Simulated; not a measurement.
# Li2S2O6F2, r2SCAN: a self-consistent calculation at fixed positions

Program: an electronic-structure code (development build), plane waves with its own PAW datasets. The cell is a known structure type with other elements put in, at an estimated volume, with no exact symmetry. It was generated, and needn't be a real material.

## Input

Lengths are in Å, energies in eV and positions fractional. Keys for the starting density, mixing and convergence are left out.

```yaml
crystal:
  lattice:
    - [4.21907236, 3.8484448, -0.01519559]
    - [4.21279996, -3.84141517, 0.03028587]
    - [-0.00879982, 0.02972422, -4.90323797]
  atoms:
    - { symbol: Li, position: [0.192116, 0.804164, 0.009144] }
    - { symbol: Li, position: [0.806934, 0.19708, 0.00595] }
    - { symbol: S, position: [0.288247, 0.287187, 0.727161] }
    - { symbol: S, position: [0.704617, 0.706006, 0.274074] }
    - { symbol: O, position: [0.531985, 0.215267, 0.786304] }
    - { symbol: O, position: [0.780907, 0.465225, 0.215074] }
    - { symbol: O, position: [0.465002, 0.788163, 0.213498] }
    - { symbol: O, position: [0.210711, 0.527901, 0.773309] }
    - { symbol: F, position: [0.268183, 0.27092, 0.417179] }
    - { symbol: F, position: [0.725964, 0.735059, 0.577732] }
    - { symbol: O, position: [0.132347, 0.128773, 0.821603] }
    - { symbol: O, position: [0.867757, 0.86314, 0.170681] }
kpoints:
  mp_grid: { grid: [3, 3, 4], shift: [0.0, 0.0, 0.0] }
magnetization:
  spin_polarized: false
scf:
  occupations: { method: fermi_dirac }
  lower_state_search: "off"
hamiltonian:
  pseudopotentials: { kind: paw }
  xc: r2scan
basis:
  ecutwfc: 500
```

## Result

- Free energy: -7254.2810 eV per cell, -604.5234 eV per atom (its zero depends on the PAW datasets)
- Energy extrapolated to zero smearing: -7254.2810 eV per cell
- Valence electrons: 68
- k-points at the start of the run: 19
- Spin: not polarised

Electrons near each atom are the smooth valence density's integral over a sphere (radii in Å: Li 1.40, S 1.32, O 0.95, F 0.96). The spheres may overlap, only waves up to 11 Å⁻¹ are summed, and the values aren't ionic charges.

| Atom | Electrons |
|---|---|
| Li 1 | 3.45 |
| Li 2 | 3.50 |
| S 3 | 10.83 |
| S 4 | 10.73 |
| O 5 | 6.00 |
| O 6 | 6.04 |
| O 7 | 6.02 |
| O 8 | 6.05 |
| F 9 | 6.89 |
| F 10 | 6.91 |
| O 11 | 6.09 |
| O 12 | 6.04 |

Long-wave Fourier components of the smooth valence density, as its integral over the cell times exp(-iG·r), in electrons:

| h k l | d, Å | Re | Im |
|---|---|---|---|
| 1 0 0 | 5.686 | -3.26 | -0.13 |
| 0 1 0 | 5.677 | -3.00 | -0.11 |
| 0 0 1 | 4.903 | 1.79 | -0.19 |
| 1 1 0 | 4.216 | -15.0 | -0.25 |
| 1 -1 0 | 3.845 | 16.6 | 0.06 |
| 0 1 -1 | 3.732 | -9.89 | -0.18 |
| 1 0 1 | 3.725 | 18.5 | 0.74 |
| 1 0 -1 | 3.701 | -9.97 | 0.15 |
| 0 1 1 | 3.690 | 18.7 | 0.22 |
| 1 1 -1 | 3.202 | 24.4 | 0.27 |
| 1 1 1 | 3.191 | 2.20 | -0.47 |
| 1 -1 1 | 3.043 | -10.6 | -0.63 |
| 1 -1 -1 | 3.008 | -10.0 | -0.98 |
| 2 0 0 | 2.843 | -16.9 | -0.80 |

This state isn't known to be the ground state.
